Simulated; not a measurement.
# Zn2Sn2Cu4Se8, PBE: a self-consistent calculation at fixed positions

Program: an electronic-structure code (development build), plane waves with its own PAW datasets. The cell is a slab in vacuum. It was generated, and needn't be a real material.

## Input

Lengths are in Å, energies in eV and positions fractional. Keys for the starting density, mixing and convergence are left out.

```yaml
crystal:
  lattice:
    - [5.54984, 0.0, 0.0]
    - [2.748822, 6.05577, 0.0]
    - [0.0, 0.0, 18.453051]
  atoms:
    - { symbol: Zn, position: [0.945209, 0.076157, 0.050858] }
    - { symbol: Zn, position: [0.77707, 0.49393, 0.31957] }
    - { symbol: Sn, position: [0.342434, 0.273794, 0.186273] }
    - { symbol: Sn, position: [0.175907, 0.675357, 0.444549] }
    - { symbol: Cu, position: [0.05695, 0.885999, 0.248236] }
    - { symbol: Cu, position: [0.873961, 0.276596, 0.504455] }
    - { symbol: Cu, position: [0.633138, 0.658574, 0.111179] }
    - { symbol: Cu, position: [0.479238, 0.080847, 0.384121] }
    - { symbol: Se, position: [0.941014, 0.615208, 0.218455] }
    - { symbol: Se, position: [0.776688, 0.013302, 0.488534] }
    - { symbol: Se, position: [0.878663, 0.747272, 0.015669] }
    - { symbol: Se, position: [0.652845, 0.149572, 0.276468] }
    - { symbol: Se, position: [0.541633, 0.3936, 0.084599] }
    - { symbol: Se, position: [0.355867, 0.815661, 0.346248] }
    - { symbol: Se, position: [0.3056, 0.952981, 0.15346] }
    - { symbol: Se, position: [0.083834, 0.406995, 0.417409] }
kpoints:
  mp_grid: { grid: [4, 3, 1], shift: [0.5, 0.5, 0.0] }
magnetization:
  spin_polarized: false
scf:
  occupations: { method: fermi_dirac }
  lower_state_search: "off"
hamiltonian:
  pseudopotentials: { kind: paw }
  xc: pbe
basis:
  ecutwfc: 420
```

## Result

- Free energy: -88937.3713 eV per cell, -5558.5857 eV per atom (its zero depends on the PAW datasets)
- Energy extrapolated to zero smearing: -88937.2507 eV per cell
- Valence electrons: 256
- k-points at the start of the run: 6
- Spin: not polarised

Electrons near each atom are the smooth valence density's integral over a sphere (radii in Å: Zn 1.40, Sn 1.40, Cu 1.40, Se 1.40). The spheres may overlap, only waves up to 11 Å⁻¹ are summed, and the values aren't ionic charges.

| Atom | Electrons |
|---|---|
| Zn 1 | 11.10 |
| Zn 2 | 11.34 |
| Sn 3 | 12.70 |
| Sn 4 | 12.72 |
| Cu 5 | 18.97 |
| Cu 6 | 18.70 |
| Cu 7 | 19.09 |
| Cu 8 | 18.79 |
| Se 9 | 15.29 |
| Se 10 | 15.34 |
| Se 11 | 14.89 |
| Se 12 | 15.39 |
| Se 13 | 15.36 |
| Se 14 | 15.31 |
| Se 15 | 15.42 |
| Se 16 | 15.58 |

Long-wave Fourier components of the smooth valence density, as its integral over the cell times exp(-iG·r), in electrons:

| h k l | d, Å | Re | Im |
|---|---|---|---|
| 0 0 1 | 18.453 | -19.1 | -150 |
| 0 0 2 | 9.226 | 14.1 | -2.16 |
| 0 0 3 | 6.151 | -19.3 | -41.2 |
| 0 1 0 | 6.056 | 16.0 | 5.78 |
| 0 1 1 | 5.754 | 0.93 | 19.2 |
| 0 1 -1 | 5.754 | -22.4 | 39.9 |
| 0 1 2 | 5.063 | -0.77 | -4.54 |
| 0 1 -2 | 5.063 | -12.8 | -23.4 |
| 1 0 0 | 5.054 | 12.4 | 23.4 |
| 1 1 0 | 5.037 | 2.86 | 6.69 |
| 1 0 1 | 4.874 | -18.9 | 14.6 |
| 1 0 -1 | 4.874 | -10.1 | -1.18 |
| 1 1 1 | 4.859 | 2.36 | -0.55 |
| 1 1 -1 | 4.859 | 1.15 | -11.6 |

This state isn't known to be the ground state.
